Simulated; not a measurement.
# Pb2Ti2O6, r2SCAN: a self-consistent calculation at fixed positions

Program: an electronic-structure code (development build), plane waves with its own PAW datasets. The cell matches entry 2107530 of the Crystallography Open Database, at 1.011 times its volume per atom.

## Input

Lengths are in Å, energies in eV and positions fractional. Keys for the starting density, mixing and convergence are left out.

```yaml
crystal:
  lattice:
    - [7.9564714, 0.0, 0.0]
    - [0.0, 3.9782357, 0.0]
    - [0.0, 0.0, 3.9782357]
  atoms:
    - { symbol: Pb, position: [0.0, 0.0, 0.0] }
    - { symbol: Pb, position: [0.5, 0.0, 0.0] }
    - { symbol: Ti, position: [0.25, 0.5, 0.5] }
    - { symbol: Ti, position: [0.75, 0.5, 0.5] }
    - { symbol: O, position: [0.0, 0.5, 0.5] }
    - { symbol: O, position: [0.5, 0.5, 0.5] }
    - { symbol: O, position: [0.25, 0.0, 0.5] }
    - { symbol: O, position: [0.75, 0.0, 0.5] }
    - { symbol: O, position: [0.25, 0.5, 0.0] }
    - { symbol: O, position: [0.75, 0.5, 0.0] }
kpoints:
  mp_grid: { grid: [3, 5, 5], shift: [0.0, 0.0, 0.0] }
magnetization:
  spin_polarized: true
scf:
  occupations: { method: fermi_dirac, width: 0.0239 }
hamiltonian:
  pseudopotentials: { kind: paw }
  xc: r2scan
basis:
  ecutwfc: 500
```

## Result

- Free energy: -32271.4448 eV per cell, -3227.1445 eV per atom (its zero depends on the PAW datasets)
- Energy extrapolated to zero smearing: -32271.4448 eV per cell
- Valence electrons: 88
- k-points at the start of the run: 12
- Spin: collinear, with every site's spin moment under 0.01 μB

Electrons near each atom are the smooth valence density's integral over a sphere (radii in Å: Pb 1.40, Ti 1.40, O 0.95). The spheres may overlap, only waves up to 11 Å⁻¹ are summed, and the values aren't ionic charges.

| Atom | Electrons |
|---|---|
| Pb 1 | 11.75 |
| Pb 2 | 11.75 |
| Ti 3 | 11.68 |
| Ti 4 | 11.68 |
| O 5 | 5.71 |
| O 6 | 5.71 |
| O 7 | 5.71 |
| O 8 | 5.71 |
| O 9 | 5.71 |
| O 10 | 5.71 |

Long-wave Fourier components of the smooth valence density, as its integral over the cell times exp(-iG·r), in electrons:

| h k l | d, Å | Re | Im |
|---|---|---|---|
| 0 0 1 | 3.978 | -8.70 | 0.00 |
| 0 1 0 | 3.978 | -8.70 | 0.00 |
| 2 0 0 | 3.978 | -8.70 | 0.00 |
| 0 1 1 | 2.813 | 18.7 | 0.00 |
| 0 1 -1 | 2.813 | 18.7 | 0.00 |
| 2 0 1 | 2.813 | 18.7 | 0.00 |
| 2 0 -1 | 2.813 | 18.7 | 0.00 |
| 2 1 0 | 2.813 | 18.7 | 0.00 |
| 2 -1 0 | 2.813 | 18.7 | 0.00 |
| 2 1 1 | 2.297 | 21.3 | 0.00 |
| 2 1 -1 | 2.297 | 21.3 | 0.00 |
| 2 -1 1 | 2.297 | 21.3 | 0.00 |
| 2 -1 -1 | 2.297 | 21.3 | 0.00 |
| 0 0 2 | 1.989 | 36.1 | 0.00 |

This state isn't known to be the ground state.
